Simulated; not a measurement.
# Be16B4, r2SCAN: a self-consistent calculation at fixed positions

Program: an electronic-structure code (development build), plane waves with its own PAW datasets. The cell is strained, with displaced atoms. It was generated, and needn't be a real material.

## Input

Lengths are in Å, energies in eV and positions fractional. Keys for the starting density, mixing and convergence are left out.

```yaml
crystal:
  lattice:
    - [6.62601, 0.017919, 0.057412]
    - [0.008959, 3.307563, -0.000372]
    - [3.373075, 0.00818, 6.875124]
  atoms:
    - { symbol: Be, position: [0.005603, 0.006498, 0.996912] }
    - { symbol: Be, position: [0.507059, 0.994632, 0.001434] }
    - { symbol: Be, position: [0.249004, 0.481714, 0.00426] }
    - { symbol: Be, position: [0.749006, 0.48871, 0.008897] }
    - { symbol: Be, position: [0.265059, 0.445148, 0.478322] }
    - { symbol: Be, position: [0.751792, 0.512764, 0.483772] }
    - { symbol: Be, position: [0.498032, 0.98797, 0.506787] }
    - { symbol: Be, position: [0.001869, 0.974361, 0.521255] }
    - { symbol: B, position: [0.433961, 0.502089, 0.158087] }
    - { symbol: B, position: [0.911588, 0.493704, 0.163969] }
    - { symbol: B, position: [0.344845, 0.013013, 0.82533] }
    - { symbol: B, position: [0.849104, 0.994789, 0.828229] }
    - { symbol: Be, position: [0.342552, 0.976406, 0.312409] }
    - { symbol: Be, position: [0.859784, 0.99998, 0.302916] }
    - { symbol: Be, position: [0.090896, 0.497603, 0.303442] }
    - { symbol: Be, position: [0.587072, 0.490979, 0.310103] }
    - { symbol: Be, position: [0.387977, 0.522983, 0.694217] }
    - { symbol: Be, position: [0.8879, 0.465597, 0.699989] }
    - { symbol: Be, position: [0.157583, 0.000696, 0.698234] }
    - { symbol: Be, position: [0.635251, 0.000661, 0.712615] }
kpoints:
  mp_grid: { grid: [3, 5, 3], shift: [0.0, 0.5, 0.0] }
magnetization:
  spin_polarized: false
scf:
  occupations: { method: fermi_dirac }
  lower_state_search: "off"
hamiltonian:
  pseudopotentials: { kind: paw }
  xc: r2scan
basis:
  ecutwfc: 500
```

## Result

- Free energy: -2118.7714 eV per cell, -105.9386 eV per atom (its zero depends on the PAW datasets)
- Energy extrapolated to zero smearing: -2118.7484 eV per cell
- Valence electrons: 44
- k-points at the start of the run: 23
- Spin: not polarised

Electrons near each atom are the smooth valence density's integral over a sphere (radii in Å: Be 1.31, B 1.15). The spheres may overlap, only waves up to 11 Å⁻¹ are summed, and the values aren't ionic charges.

| Atom | Electrons |
|---|---|
| Be 1 | 2.60 |
| Be 2 | 2.60 |
| Be 3 | 2.49 |
| Be 4 | 2.69 |
| Be 5 | 2.73 |
| Be 6 | 2.59 |
| Be 7 | 2.68 |
| Be 8 | 2.63 |
| B 9 | 3.28 |
| B 10 | 3.29 |
| B 11 | 3.35 |
| B 12 | 3.30 |
| Be 13 | 2.74 |
| Be 14 | 2.70 |
| Be 15 | 2.63 |
| Be 16 | 2.85 |
| Be 17 | 2.77 |
| Be 18 | 2.72 |
| Be 19 | 2.84 |
| Be 20 | 2.78 |

Long-wave Fourier components of the smooth valence density, as its integral over the cell times exp(-iG·r), in electrons:

| h k l | d, Å | Re | Im |
|---|---|---|---|
| 0 0 1 | 6.846 | 1.04 | 0.09 |
| 1 0 1 | 6.005 | 0.43 | 0.49 |
| 1 0 0 | 5.923 | -0.31 | 0.00 |
| 1 0 2 | 3.789 | 0.01 | -0.08 |
| 1 0 -1 | 3.728 | -0.22 | 0.30 |
| 0 0 2 | 3.423 | -2.16 | 0.04 |
| 2 0 1 | 3.313 | 0.02 | -0.12 |
| 0 1 0 | 3.308 | 0.09 | -0.32 |
| 2 0 2 | 3.002 | -0.25 | -5.25 |
| 0 1 -1 | 2.978 | -0.29 | -5.73 |
| 0 1 1 | 2.978 | -0.08 | 5.37 |
| 2 0 0 | 2.962 | 0.77 | 5.29 |
| 1 1 1 | 2.903 | 0.02 | -0.15 |
| 1 1 0 | 2.894 | 0.03 | -0.52 |

This state isn't known to be the ground state.
